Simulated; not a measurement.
# Ni4TlLu, PBE: a self-consistent calculation at fixed positions

Program: an electronic-structure code (development build), plane waves with its own PAW datasets. The cell is a crystal's, with a point defect. It was generated, and needn't be a real material.

## Input

Lengths are in Å, energies in eV and positions fractional. Keys for the starting density, mixing and convergence are left out.

```yaml
crystal:
  lattice:
    - [-0.140374, 3.553292, 3.653221]
    - [3.625105, 0.031215, 3.481633]
    - [3.57527, 3.331869, 0.08105]
  atoms:
    - { symbol: Ni, position: [0.403882, 0.375552, 0.320224] }
    - { symbol: Ni, position: [0.822568, 0.377562, 0.439753] }
    - { symbol: Ni, position: [0.348157, 0.378348, 0.89554] }
    - { symbol: Ni, position: [0.391312, 0.884156, 0.369261] }
    - { symbol: Tl, position: [0.984895, 0.99556, 0.03562] }
    - { symbol: Lu, position: [0.721145, 0.71872, 0.746361] }
kpoints:
  mp_grid: { grid: [4, 5, 5], shift: [0.5, 0.0, 0.5] }
magnetization:
  spin_polarized: false
scf:
  occupations: { method: fermi_dirac }
hamiltonian:
  pseudopotentials: { kind: paw }
  xc: pbe
basis:
  ecutwfc: 420
```

## Result

- Free energy: -49535.9244 eV per cell, -8255.9874 eV per atom (its zero depends on the PAW datasets)
- Energy extrapolated to zero smearing: -49535.8462 eV per cell
- Valence electrons: 110
- k-points at the start of the run: 50
- Spin: not polarised

Electrons near each atom are the smooth valence density's integral over a sphere (radii in Å: Ni 1.38, Tl 1.40, Lu 1.40). The spheres may overlap, only waves up to 11 Å⁻¹ are summed, and the values aren't ionic charges.

| Atom | Electrons |
|---|---|
| Ni 1 | 17.88 |
| Ni 2 | 17.75 |
| Ni 3 | 17.87 |
| Ni 4 | 17.82 |
| Tl 5 | 11.45 |
| Lu 6 | 23.16 |

Long-wave Fourier components of the smooth valence density, as its integral over the cell times exp(-iG·r), in electrons:

| h k l | d, Å | Re | Im |
|---|---|---|---|
| 1 0 0 | 4.292 | -21.5 | 3.53 |
| 1 1 1 | 4.077 | -1.06 | 6.34 |
| 0 1 0 | 4.018 | -16.4 | -2.09 |
| 0 0 1 | 3.940 | -10.8 | -3.47 |
| 0 1 1 | 3.666 | -11.9 | -7.79 |
| 1 1 0 | 3.519 | -6.66 | -5.46 |
| 1 0 1 | 3.417 | -12.2 | -4.93 |
| 1 0 -1 | 2.567 | 22.7 | -15.9 |
| 1 -1 0 | 2.567 | 21.6 | -3.41 |
| 2 1 1 | 2.544 | 18.3 | 5.32 |
| 1 2 1 | 2.511 | 18.4 | 7.10 |
| 1 1 2 | 2.437 | 18.6 | -6.96 |
| 0 1 -1 | 2.368 | 17.8 | 4.07 |
| 1 -1 -1 | 2.252 | 30.1 | -15.8 |

This state isn't known to be the ground state.
